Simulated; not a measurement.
# N4Sr4, PBE: a self-consistent calculation at fixed positions

Program: an electronic-structure code (development build), plane waves with its own PAW datasets. The cell is strained, with displaced atoms. It was generated, and needn't be a real material.

## Input

Lengths are in Å, energies in eV and positions fractional. Keys for the starting density, mixing and convergence are left out.

```yaml
crystal:
  lattice:
    - [-0.002041, 3.839318, 0.012444]
    - [6.639243, -1.923265, -0.037582]
    - [0.576068, -0.022182, -6.604092]
  atoms:
    - { symbol: "N", position: [0.030014, 0.050807, 0.917071] }
    - { symbol: "N", position: [0.977288, 0.963369, 0.083902] }
    - { symbol: Sr, position: [0.343918, 0.708263, 0.937784] }
    - { symbol: Sr, position: [0.641152, 0.298799, 0.097165] }
    - { symbol: "N", position: [0.234062, 0.49051, 0.254598] }
    - { symbol: "N", position: [0.695323, 0.485777, 0.75346] }
    - { symbol: Sr, position: [0.150858, 0.310332, 0.578965] }
    - { symbol: Sr, position: [0.845784, 0.703149, 0.379321] }
kpoints:
  mp_grid: { grid: [5, 3, 3], shift: [0.0, 0.0, 0.0] }
magnetization:
  spin_polarized: false
scf:
  occupations: { method: fermi_dirac }
  lower_state_search: "off"
hamiltonian:
  pseudopotentials: { kind: paw }
  xc: pbe
basis:
  ecutwfc: 420
```

## Result

- Free energy: -15716.4369 eV per cell, -1964.5546 eV per atom (its zero depends on the PAW datasets)
- Energy extrapolated to zero smearing: -15716.3684 eV per cell
- Valence electrons: 60
- k-points at the start of the run: 23
- Spin: not polarised

Electrons near each atom are the smooth valence density's integral over a sphere (radii in Å: N 1.02, Sr 1.40). The spheres may overlap, only waves up to 11 Å⁻¹ are summed, and the values aren't ionic charges.

| Atom | Electrons |
|---|---|
| N 1 | 5.38 |
| N 2 | 5.43 |
| Sr 3 | 8.17 |
| Sr 4 | 8.19 |
| N 5 | 4.79 |
| N 6 | 4.64 |
| Sr 7 | 8.23 |
| Sr 8 | 8.18 |

Long-wave Fourier components of the smooth valence density, as the integral over the cell of the density times exp(-iG·r), in electrons:

| h k l | d, Å | Re | Im |
|---|---|---|---|
| 0 1 0 | 6.610 | -11.0 | -0.83 |
| 0 0 1 | 6.601 | 9.10 | -3.31 |
| 0 1 1 | 4.901 | 10.2 | 1.96 |
| 0 1 -1 | 4.471 | 4.69 | 0.66 |
| 1 -1 0 | 3.687 | 8.30 | 0.24 |
| 1 0 0 | 3.687 | 6.41 | -0.70 |
| 0 2 0 | 3.305 | -3.20 | 1.70 |
| 0 0 2 | 3.301 | 4.04 | -0.03 |
| 1 -1 -1 | 3.264 | -2.54 | -1.48 |
| 1 0 1 | 3.245 | -2.13 | -1.56 |
| 1 0 -1 | 3.192 | -5.87 | 1.42 |
| 1 -1 1 | 3.176 | -5.49 | -0.37 |
| 0 2 1 | 3.070 | 4.48 | 0.13 |
| 0 1 2 | 3.067 | -6.39 | 0.03 |

This state isn't known to be the ground state.
